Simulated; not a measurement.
# IAs4O6K, r2SCAN: a self-consistent calculation at fixed positions

Program: an electronic-structure code (development build), plane waves with its own PAW datasets. The cell is a slab in vacuum. It was generated, and needn't be a real material.

## Input

Lengths are in Å, energies in eV and positions fractional. Keys for the starting density, mixing and convergence are left out.

```yaml
crystal:
  lattice:
    - [9.264949, 0.0, 0.0]
    - [-0.215423, 5.287805, 0.0]
    - [0.0, 0.0, 20.29607804]
  atoms:
    - { symbol: I, position: [0.974758, 0.392219, 0.57189902] }
    - { symbol: As, position: [0.207016, 0.395492, 0.42402405] }
    - { symbol: As, position: [0.199369, 0.893656, 0.49760873] }
    - { symbol: As, position: [0.78091, 0.424384, 0.41880012] }
    - { symbol: As, position: [0.783756, 0.885867, 0.50231481] }
    - { symbol: O, position: [0.302022, 0.621239, 0.4621625] }
    - { symbol: O, position: [0.299192, 0.874228, 0.58119988] }
    - { symbol: O, position: [0.316216, 0.128387, 0.46253499] }
    - { symbol: O, position: [0.653059, 0.162212, 0.45767219] }
    - { symbol: O, position: [0.660527, 0.885888, 0.57838274] }
    - { symbol: O, position: [0.650786, 0.65484, 0.46356766] }
    - { symbol: K, position: [0.483687, 0.383552, 0.57620611] }
kpoints:
  mp_grid: { grid: [2, 4, 1], shift: [0.5, 0.5, 0.0] }
magnetization:
  spin_polarized: false
scf:
  occupations: { method: fermi_dirac }
  lower_state_search: "off"
hamiltonian:
  pseudopotentials: { kind: paw }
  xc: r2scan
efield:
  axis: 3
  dipole_correction: true
basis:
  ecutwfc: 500
```

## Result

- Free energy: -31931.8935 eV per cell, -2660.9911 eV per atom (its zero depends on the PAW datasets)
- Energy extrapolated to zero smearing: -31931.8234 eV per cell
- Valence electrons: 122
- k-points at the start of the run: 4
- Spin: not polarised

Electrons near each atom are the smooth valence density's integral over a sphere (radii in Å: I 1.40, As 1.40, O 0.95, K 1.40). The spheres may overlap, only waves up to 11 Å⁻¹ are summed, and the values aren't ionic charges.

| Atom | Electrons |
|---|---|
| I 1 | 14.97 |
| As 2 | 14.72 |
| As 3 | 14.69 |
| As 4 | 13.89 |
| As 5 | 14.20 |
| O 6 | 5.83 |
| O 7 | 5.45 |
| O 8 | 5.71 |
| O 9 | 5.50 |
| O 10 | 5.46 |
| O 11 | 5.60 |
| K 12 | 7.77 |

Long-wave Fourier components of the smooth valence density, as the integral over the cell of the density times exp(-iG·r), in electrons:

| h k l | d, Å | Re | Im |
|---|---|---|---|
| 0 0 1 | 20.296 | -112 | -2.46 |
| 0 0 2 | 10.148 | 86.3 | 5.11 |
| 1 0 0 | 9.257 | 5.37 | 0.41 |
| 1 0 1 | 8.422 | -5.14 | 0.31 |
| 1 0 -1 | 8.422 | -4.37 | -0.57 |
| 1 0 2 | 6.839 | 4.22 | -1.92 |
| 1 0 -2 | 6.839 | 2.10 | 0.78 |
| 0 0 3 | 6.765 | -51.5 | -7.99 |
| 1 0 3 | 5.462 | -3.39 | 4.36 |
| 1 0 -3 | 5.462 | 0.90 | -1.64 |
| 0 1 0 | 5.288 | -10.0 | -3.45 |
| 0 1 1 | 5.117 | 2.38 | 8.17 |
| 0 1 -1 | 5.117 | 11.1 | -5.53 |
| 0 0 4 | 5.074 | 17.3 | 10.9 |

This state isn't known to be the ground state.
